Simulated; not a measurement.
# Ru, r2SCAN: a self-consistent calculation at fixed positions

Program: an electronic-structure code (development build), plane waves with its own PAW datasets. The cell is a known structure type with other elements put in, at an estimated volume. It was generated, and needn't be a real material.

## Input

Lengths are in Å, energies in eV and positions fractional. Keys for the starting density, mixing and convergence are left out.

```yaml
crystal:
  lattice:
    - [0.0, 1.897952, 1.897952]
    - [1.897952, 0.0, 1.897952]
    - [1.897952, 1.897952, 0.0]
  atoms:
    - { symbol: Ru, position: [0.0, 0.0, 0.0] }
kpoints:
  mp_grid: { grid: [8, 8, 8], shift: [0.0, 0.0, 0.0] }
magnetization:
  spin_polarized: false
scf:
  occupations: { method: fermi_dirac }
  lower_state_search: "off"
hamiltonian:
  pseudopotentials: { kind: paw }
  xc: r2scan
basis:
  ecutwfc: 500
```

## Result

- Free energy: -5890.6333 eV per cell, -5890.6333 eV per atom (its zero depends on the PAW datasets)
- Energy extrapolated to zero smearing: -5890.6188 eV per cell
- Valence electrons: 16
- k-points at the start of the run: 29
- Spin: not polarised

Electrons near each atom are the smooth valence density's integral over a sphere (radii in Å: Ru 1.40). The spheres may overlap, only waves up to 11 Å⁻¹ are summed, and the values aren't ionic charges.

| Atom | Electrons |
|---|---|
| Ru 1 | 15.40 |

Long-wave Fourier components of the smooth valence density, as its integral over the cell times exp(-iG·r), in electrons:

| h k l | d, Å | Re | Im |
|---|---|---|---|
| 0 0 1 | 2.192 | 6.61 | 0.00 |
| 0 1 0 | 2.192 | 6.61 | 0.00 |
| 1 0 0 | 2.192 | 6.61 | 0.00 |
| 1 1 1 | 2.192 | 6.61 | 0.00 |
| 0 1 1 | 1.898 | 5.23 | 0.00 |
| 1 0 1 | 1.898 | 5.23 | 0.00 |
| 1 1 0 | 1.898 | 5.23 | 0.00 |
| 0 1 -1 | 1.342 | 2.20 | 0.00 |
| 1 0 -1 | 1.342 | 2.20 | 0.00 |
| 1 1 2 | 1.342 | 2.20 | 0.00 |
| 1 2 1 | 1.342 | 2.20 | 0.00 |
| 1 -1 0 | 1.342 | 2.20 | 0.00 |
| 2 1 1 | 1.342 | 2.20 | 0.00 |
| 0 1 2 | 1.145 | 1.10 | 0.00 |

This state isn't known to be the ground state.
